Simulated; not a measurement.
# CaMg2As2, a composed functional with spin-orbit coupling: a self-consistent calculation at fixed positions

Program: an electronic-structure code (development build), plane waves with its own PAW datasets. The cell matches entry 7221199 of the Crystallography Open Database, at 0.972 times its volume per atom.

## Input

Lengths are in Å, energies in eV and positions fractional. Keys for the starting density, mixing and convergence are left out.

```yaml
crystal:
  lattice:
    - [2.149302, 3.722699, 0.0]
    - [-2.149302, 3.722699, 0.0]
    - [0.0, 0.0, 7.061991]
  atoms:
    - { symbol: Ca, position: [0.0, 0.0, 0.0] }
    - { symbol: Mg, position: [0.3333, 0.3334, 0.6342] }
    - { symbol: Mg, position: [0.6667, 0.6666, 0.3658] }
    - { symbol: As, position: [0.3333, 0.3334, 0.2507] }
    - { symbol: As, position: [0.6667, 0.6666, 0.7493] }
kpoints:
  mp_grid: { grid: [3, 3, 2], shift: [0, 0, 0] }
magnetization:
  noncollinear: true
  spin_orbit: true
scf:
  occupations: { method: fermi_dirac }
hamiltonian:
  pseudopotentials: { kind: paw_fr }
  xc:
    exchange: pbe
    correlation: pbe
    exx: { coeff: 0.162, omega: 0.138 }
basis:
  ecutwfc: 420
```

## Result

The hybrid ran on the mesh above. Its free energy and density were then corrected to a 5×5×3 mesh, by adding the change that a PBE run showed between the two meshes.

- Free energy: -15383.2927 eV per cell, -3076.6585 eV per atom (its zero depends on the PAW datasets)
- Valence electrons: 60
- k-points at the start of the run: 8
- Spin: spinor wavefunctions, with every site's spin moment under 0.01 μB

Electrons near each atom are the smooth valence density's integral over a sphere (radii in Å: Ca 1.40, Mg 1.40, As 1.40). The spheres may overlap, only waves up to 11 Å⁻¹ are summed, and the values aren't ionic charges.

| Atom | Electrons |
|---|---|
| Ca 1 | 8.40 |
| Mg 2 | 9.06 |
| Mg 3 | 9.06 |
| As 4 | 14.28 |
| As 5 | 14.28 |

Long-wave Fourier components of the smooth valence density, as its integral over the cell times exp(-iG·r), in electrons:

| h k l | d, Å | Re | Im |
|---|---|---|---|
| 0 0 1 | 7.062 | -3.62 | 0.00 |
| 0 1 0 | 3.723 | -12.7 | 0.00 |
| 1 0 0 | 3.723 | -12.7 | 0.00 |
| 1 1 0 | 3.723 | -12.7 | 0.00 |
| 0 0 2 | 3.531 | -17.9 | 0.00 |
| 0 1 1 | 3.293 | 1.83 | 0.00 |
| 0 1 -1 | 3.293 | 20.1 | 0.00 |
| 1 0 1 | 3.293 | 1.82 | 0.00 |
| 1 0 -1 | 3.293 | 20.1 | 0.00 |
| 1 1 1 | 3.293 | 20.1 | 0.00 |
| 1 1 -1 | 3.293 | 1.82 | 0.00 |
| 0 1 2 | 2.562 | 3.40 | 0.00 |
| 0 1 -2 | 2.562 | 25.8 | 0.00 |
| 1 0 2 | 2.562 | 3.38 | 0.00 |

This state isn't known to be the ground state.
